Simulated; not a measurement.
# Pd2NdSi2, PBE: a self-consistent calculation at fixed positions

Program: an electronic-structure code (development build), plane waves with its own PAW datasets. The cell is disordered. It was generated, and needn't be a real material.

## Input

Lengths are in Å, energies in eV and positions fractional. Keys for the starting density, mixing and convergence are left out.

```yaml
crystal:
  lattice:
    - [4.563236, -0.496167, -0.190496]
    - [-0.108375, 4.240599, -0.655951]
    - [-0.235206, 0.707103, 5.087623]
  atoms:
    - { symbol: Pd, position: [0.446795, 0.769179, 0.807991] }
    - { symbol: Pd, position: [0.710814, 0.367933, 0.401983] }
    - { symbol: Nd, position: [0.011505, 0.215322, 0.928468] }
    - { symbol: Si, position: [0.460645, 0.831239, 0.294897] }
    - { symbol: Si, position: [0.006775, 0.898109, 0.429244] }
kpoints:
  mp_grid: { grid: [4, 4, 4], shift: [0.0, 0.5, 0.5] }
magnetization:
  spin_polarized: false
scf:
  occupations: { method: fermi_dirac }
  lower_state_search: "off"
hamiltonian:
  pseudopotentials: { kind: paw }
  xc: pbe
basis:
  ecutwfc: 420
```

## Result

- Free energy: -22549.2705 eV per cell, -4509.8541 eV per atom (its zero depends on the PAW datasets)
- Energy extrapolated to zero smearing: -22548.9536 eV per cell
- Valence electrons: 58
- k-points at the start of the run: 32
- Spin: not polarised

Electrons near each atom are the smooth valence density's integral over a sphere (radii in Å: Pd 1.40, Nd 1.40, Si 1.40). The spheres may overlap, only waves up to 11 Å⁻¹ are summed, and the values aren't ionic charges.

| Atom | Electrons |
|---|---|
| Pd 1 | 17.28 |
| Pd 2 | 17.44 |
| Nd 3 | 11.54 |
| Si 4 | 3.59 |
| Si 5 | 3.54 |

Long-wave Fourier components of the smooth valence density, as its integral over the cell times exp(-iG·r), in electrons:

| h k l | d, Å | Re | Im |
|---|---|---|---|
| 0 0 1 | 5.114 | -0.80 | 6.37 |
| 1 0 0 | 4.533 | -7.80 | 8.03 |
| 0 1 0 | 4.257 | -3.16 | -2.20 |
| 1 0 -1 | 3.582 | -7.05 | -6.77 |
| 1 -1 0 | 3.322 | -10.2 | 7.92 |
| 0 1 -1 | 3.316 | 20.1 | -1.36 |
| 1 0 1 | 3.230 | 14.4 | -16.9 |
| 0 1 1 | 3.229 | -4.63 | 10.4 |
| 1 1 0 | 2.923 | 14.0 | -23.2 |
| 1 -1 -1 | 2.858 | 21.3 | 16.8 |
| 1 -1 1 | 2.718 | -12.0 | 15.9 |
| 1 1 -1 | 2.637 | -14.9 | -1.70 |
| 0 0 2 | 2.557 | -1.08 | 21.0 |
| 1 1 1 | 2.449 | 2.07 | -6.81 |

This state isn't known to be the ground state.
